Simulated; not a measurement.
# SnTl2As2Se6, a composed functional: a self-consistent calculation at fixed positions

Program: an electronic-structure code (development build), plane waves with its own PAW datasets. The cell is a known structure type with other elements put in, at an estimated volume, with no exact symmetry. It was generated, and needn't be a real material.

## Input

Lengths are in Å, energies in eV and positions fractional. Keys for the starting density, mixing and convergence are left out.

```yaml
crystal:
  lattice:
    - [6.89726409, 0.03247409, -0.01767562]
    - [-3.42050882, 5.93000878, 0.01614114]
    - [-0.01895602, 0.00904418, 7.4236854]
  atoms:
    - { symbol: Sn, position: [0.00059, 0.024803, 0.972023] }
    - { symbol: Tl, position: [0.362772, 0.677066, 0.408842] }
    - { symbol: Tl, position: [0.678111, 0.327301, 0.606134] }
    - { symbol: As, position: [0.347381, 0.645171, 0.910973] }
    - { symbol: As, position: [0.619793, 0.297217, 0.059212] }
    - { symbol: Se, position: [0.248756, 0.363452, 0.784914] }
    - { symbol: Se, position: [0.668383, 0.85176, 0.748705] }
    - { symbol: Se, position: [0.114511, 0.793653, 0.75122] }
    - { symbol: Se, position: [0.790767, 0.65081, 0.168641] }
    - { symbol: Se, position: [0.299385, 0.123599, 0.233014] }
    - { symbol: Se, position: [0.89481, 0.209216, 0.2083] }
kpoints:
  mp_grid: { grid: [3, 3, 3], shift: [0.5, 0.0, 0.0] }
magnetization:
  spin_polarized: false
scf:
  occupations: { method: fermi_dirac, width: 0.0141 }
  lower_state_search: "off"
hamiltonian:
  pseudopotentials: { kind: paw }
  xc: { exchange: rpw86, correlation: lda }
basis:
  ecutwfc: 420
```

## Result

- Free energy: -72471.3538 eV per cell, -6588.3049 eV per atom (its zero depends on the PAW datasets)
- Energy extrapolated to zero smearing: -72471.3538 eV per cell
- Valence electrons: 166
- k-points at the start of the run: 14
- Spin: not polarised

Electrons near each atom are the smooth valence density's integral over a sphere (radii in Å: Sn 1.40, Tl 1.40, As 1.40, Se 1.40). The spheres may overlap, only waves up to 11 Å⁻¹ are summed, and the values aren't ionic charges.

| Atom | Electrons |
|---|---|
| Sn 1 | 12.47 |
| Tl 2 | 11.15 |
| Tl 3 | 11.14 |
| As 4 | 14.73 |
| As 5 | 14.21 |
| Se 6 | 15.73 |
| Se 7 | 15.21 |
| Se 8 | 15.02 |
| Se 9 | 15.18 |
| Se 10 | 15.13 |
| Se 11 | 15.09 |

Long-wave Fourier components of the smooth valence density, as its integral over the cell times exp(-iG·r), in electrons:

| h k l | d, Å | Re | Im |
|---|---|---|---|
| 0 0 1 | 7.424 | 34.2 | 7.42 |
| 1 0 0 | 5.991 | -2.73 | -2.58 |
| 0 1 0 | 5.946 | -1.54 | -1.55 |
| 1 -1 0 | 5.942 | 11.6 | 2.60 |
| 1 0 -1 | 4.669 | -7.05 | 5.98 |
| 1 0 1 | 4.655 | 24.7 | -0.70 |
| 1 -1 -1 | 4.652 | 34.1 | -2.97 |
| 0 1 1 | 4.646 | -21.5 | -10.2 |
| 0 1 -1 | 4.635 | 29.1 | -1.98 |
| 1 -1 1 | 4.626 | -3.22 | 0.06 |
| 0 0 2 | 3.712 | -37.3 | -8.82 |
| 1 1 0 | 3.451 | 21.5 | 1.00 |
| 2 -1 0 | 3.449 | 18.4 | -7.65 |
| 1 -2 0 | 3.423 | 20.6 | -4.49 |

This state isn't known to be the ground state.
